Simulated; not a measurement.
# MnO4Cl2, PBEsol +U with spin-orbit coupling: a self-consistent calculation at fixed positions

Program: an electronic-structure code (development build), plane waves with its own PAW datasets. The cell is a known structure type with other elements put in, at an estimated volume. It was generated, and needn't be a real material.

## Input

Lengths are in Å, energies in eV and positions fractional. Keys for the starting density, mixing and convergence are left out.

```yaml
crystal:
  lattice:
    - [0.0, 3.97916578, 0.0]
    - [3.97916578, 0.0, 0.0]
    - [1.98958339, 1.98958339, -6.07383448]
  atoms:
    - { symbol: Mn, position: [0.0, 0.0, 0.0], spin: 4.5, spin_axis: [0.29722, 0.29722, -0.90737] }
    - { symbol: O, position: [0.5, 0.0, 0.0] }
    - { symbol: O, position: [0.0, 0.5, 0.0] }
    - { symbol: Cl, position: [0.3529, 0.3529, 0.2942] }
    - { symbol: Cl, position: [0.6471, 0.6471, 0.7058] }
    - { symbol: O, position: [0.75, 0.25, 0.5] }
    - { symbol: O, position: [0.25, 0.75, 0.5] }
kpoints:
  mp_grid: { grid: [5, 5, 3], shift: [0.5, 0.5, 0.5] }
magnetization:
  noncollinear: true
  spin_orbit: true
scf:
  occupations: { method: fermi_dirac }
hamiltonian:
  pseudopotentials: { kind: paw_fr }
  xc: pbesol
  hubbard:
    projectors: all-electron-ortho-atomic
    sites: [{ species: Mn, l: d, u_eff: 4.17 }]
basis:
  ecutwfc: 420
```

## Result

- Free energy: -8218.0177 eV per cell, -1174.0025 eV per atom (its zero depends on the PAW datasets)
- Energy extrapolated to zero smearing: -8217.9100 eV per cell
- Valence electrons: 53
- k-points at the start of the run: 24
- Spin: spinor wavefunctions
- Total spin moment of the cell: about (2.2, 2.2, -6.3) μB

Electrons near each atom are the smooth valence density's integral over a sphere (radii in Å: Mn 1.40, O 0.95, Cl 1.28). The spheres may overlap, only waves up to 11 Å⁻¹ are summed, and the values aren't ionic charges. The spin moments are the program's own, under a smooth weight round each atom that overlaps its neighbours', so an atom can show some of a neighbour's spin and they needn't add up to the total.

| Atom | Electrons | Spin moment (x, y, z), μB |
|---|---|---|
| Mn 1 | 14.37 | 1.20, 1.20, -3.44 |
| O 2 | 5.49 | 0.00, 0.00, 0.00 |
| O 3 | 5.49 | 0.00, 0.00, 0.00 |
| Cl 4 | 5.85 | 0.13, 0.13, -0.37 |
| Cl 5 | 5.85 | 0.13, 0.13, -0.37 |
| O 6 | 5.20 | 0.36, 0.36, -1.03 |
| O 7 | 5.20 | 0.36, 0.36, -1.03 |

Eigenvalues of the Hubbard occupation matrices (spin and orbital together):

- Mn 1 3d: 0.04 0.05 0.05 0.07 0.19 0.72 0.97 0.98 0.99 0.99

Long-wave Fourier components of the smooth valence density, as its integral over the cell times exp(-iG·r), in electrons:

| h k l | d, Å | Re | Im |
|---|---|---|---|
| 0 0 1 | 6.074 | 10.3 | 0.00 |
| 0 1 1 | 3.781 | 6.09 | 0.00 |
| 1 0 1 | 3.781 | 6.09 | 0.00 |
| 0 1 0 | 3.781 | 6.09 | 0.00 |
| 1 0 0 | 3.781 | 6.09 | 0.00 |
| 0 0 2 | 3.037 | 22.1 | 0.00 |
| 0 1 2 | 2.838 | 15.6 | 0.00 |
| 1 0 2 | 2.838 | 15.6 | 0.00 |
| 0 1 -1 | 2.838 | 15.6 | 0.00 |
| 1 0 -1 | 2.838 | 15.6 | 0.00 |
| 1 -1 0 | 2.814 | -0.87 | 0.00 |
| 1 1 1 | 2.814 | -0.86 | 0.00 |
| 1 1 2 | 2.553 | 7.56 | 0.00 |
| 1 -1 1 | 2.553 | 7.56 | 0.00 |

This state isn't known to be the ground state.
